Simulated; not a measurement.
# TlSb2O6, PBE with spin-orbit coupling: a self-consistent calculation at fixed positions

Program: an electronic-structure code (development build), plane waves with its own PAW datasets. The cell is a known structure type with other elements put in, at an estimated volume. It was generated, and needn't be a real material.

## Input

Lengths are in Å, energies in eV and positions fractional. Keys for the starting density, mixing and convergence are left out.

```yaml
crystal:
  lattice:
    - [2.628226, 4.552217, 0.0]
    - [-2.628226, 4.552217, 0.0]
    - [0.0, 0.0, 5.332892]
  atoms:
    - { symbol: Tl, position: [0.0, 0.0, 0.0] }
    - { symbol: Sb, position: [0.33333, 0.33334, 0.5] }
    - { symbol: Sb, position: [0.66667, 0.66666, 0.5] }
    - { symbol: O, position: [0.377, 0.623, 0.2965] }
    - { symbol: O, position: [0.0, 0.377, 0.2965] }
    - { symbol: O, position: [0.623, 0.0, 0.2965] }
    - { symbol: O, position: [0.0, 0.623, 0.7035] }
    - { symbol: O, position: [0.623, 0.377, 0.7035] }
    - { symbol: O, position: [0.377, 0.0, 0.7035] }
kpoints:
  mp_grid: { grid: [4, 4, 4], shift: [0.0, 0.0, 0.0] }
magnetization:
  noncollinear: true
  spin_orbit: true
scf:
  occupations: { method: fermi_dirac, width: 0.0688 }
hamiltonian:
  pseudopotentials: { kind: paw_fr }
  xc: pbe
basis:
  ecutwfc: 420
```

## Result

- Free energy: -27853.6050 eV per cell, -3094.8450 eV per atom (its zero depends on the PAW datasets)
- Energy extrapolated to zero smearing: -27853.5867 eV per cell
- Valence electrons: 79
- k-points at the start of the run: 13
- Spin: spinor wavefunctions, with every site's spin moment under 0.01 μB

Electrons near each atom are the smooth valence density's integral over a sphere (radii in Å: Tl 1.40, Sb 1.40, O 0.95). The spheres may overlap, only waves up to 11 Å⁻¹ are summed, and the values aren't ionic charges.

| Atom | Electrons |
|---|---|
| Tl 1 | 11.04 |
| Sb 2 | 14.11 |
| Sb 3 | 14.11 |
| O 4 | 5.75 |
| O 5 | 5.75 |
| O 6 | 5.75 |
| O 7 | 5.75 |
| O 8 | 5.75 |
| O 9 | 5.75 |

Long-wave Fourier components of the smooth valence density, as its integral over the cell times exp(-iG·r), in electrons:

| h k l | d, Å | Re | Im |
|---|---|---|---|
| 0 0 1 | 5.333 | -23.3 | 0.00 |
| 1 1 0 | 4.552 | -6.36 | 0.00 |
| 0 1 0 | 4.552 | -6.36 | 0.00 |
| 1 0 0 | 4.552 | -6.36 | 0.00 |
| 1 1 1 | 3.462 | 18.7 | 0.00 |
| 1 1 -1 | 3.462 | 18.7 | 0.00 |
| 0 1 1 | 3.462 | 18.7 | 0.00 |
| 0 1 -1 | 3.462 | 18.7 | 0.00 |
| 1 0 1 | 3.462 | 18.7 | 0.00 |
| 1 0 -1 | 3.462 | 18.7 | 0.00 |
| 0 0 2 | 2.666 | 1.46 | 0.00 |
| 1 2 0 | 2.628 | 10.1 | 0.00 |
| 2 1 0 | 2.628 | 10.1 | 0.00 |
| 1 -1 0 | 2.628 | 10.1 | 0.00 |

This state isn't known to be the ground state.
